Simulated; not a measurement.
# Bi2Ag2K4, a composed functional: a self-consistent calculation at fixed positions

Program: an electronic-structure code (development build), plane waves with its own PAW datasets. The cell is a known structure type with other elements put in, at an estimated volume, with no exact symmetry. It was generated, and needn't be a real material.

## Input

Lengths are in Å, energies in eV and positions fractional. Keys for the starting density, mixing and convergence are left out.

```yaml
crystal:
  lattice:
    - [5.34688622, 4.07380569, 0.14901296]
    - [5.3437466, -4.06984989, 0.13180954]
    - [-0.16833353, -0.01299455, -6.42218536]
  atoms:
    - { symbol: Bi, position: [0.227603, 0.80202, 0.763752] }
    - { symbol: Bi, position: [0.761171, 0.251383, 0.259176] }
    - { symbol: Ag, position: [0.491802, 0.47911, 0.020122] }
    - { symbol: Ag, position: [0.511581, 0.48523, 0.508277] }
    - { symbol: K, position: [0.659587, 0.972434, 0.730616] }
    - { symbol: K, position: [0.310621, 0.037203, 0.203776] }
    - { symbol: K, position: [0.933846, 0.696328, 0.277507] }
    - { symbol: K, position: [0.0291, 0.321855, 0.798081] }
kpoints:
  mp_grid: { grid: [3, 3, 3], shift: [0.0, 0.0, 0.5] }
magnetization:
  spin_polarized: false
scf:
  occupations: { method: cold, width: 0.0302 }
  lower_state_search: "off"
hamiltonian:
  pseudopotentials: { kind: paw }
  xc: { exchange: b88, correlation: pbe }
basis:
  ecutwfc: 420
```

## Result

- Free energy: -46270.8127 eV per cell, -5783.8516 eV per atom (its zero depends on the PAW datasets)
- Energy extrapolated to zero smearing: -46270.8127 eV per cell
- Valence electrons: 104
- k-points at the start of the run: 14
- Spin: not polarised

Electrons near each atom are the smooth valence density's integral over a sphere (radii in Å: Bi 1.40, Ag 1.40, K 1.40). The spheres may overlap, only waves up to 11 Å⁻¹ are summed, and the values aren't ionic charges.

| Atom | Electrons |
|---|---|
| Bi 1 | 12.94 |
| Bi 2 | 13.09 |
| Ag 3 | 18.09 |
| Ag 4 | 18.07 |
| K 5 | 7.84 |
| K 6 | 7.85 |
| K 7 | 7.84 |
| K 8 | 7.84 |

Long-wave Fourier components of the smooth valence density, as the integral over the cell of the density times exp(-iG·r), in electrons:

| h k l | d, Å | Re | Im |
|---|---|---|---|
| 1 0 0 | 6.478 | -24.2 | 1.46 |
| 0 1 0 | 6.474 | -21.2 | -4.63 |
| 0 0 1 | 6.415 | 2.46 | -1.23 |
| 1 1 0 | 5.340 | 38.9 | -0.95 |
| 1 0 -1 | 4.640 | -13.8 | -7.90 |
| 0 1 -1 | 4.623 | 13.9 | -7.06 |
| 0 1 1 | 4.493 | -11.5 | 2.06 |
| 1 0 1 | 4.480 | 15.0 | -5.78 |
| 1 1 -1 | 4.214 | -2.25 | -0.75 |
| 1 -1 0 | 4.072 | 5.49 | -8.42 |
| 1 1 1 | 4.002 | 0.30 | -3.33 |
| 1 -1 -1 | 3.444 | 15.9 | 4.43 |
| 1 -1 1 | 3.432 | -17.1 | -2.14 |
| 2 1 0 | 3.263 | -38.7 | -4.68 |

This state isn't known to be the ground state.
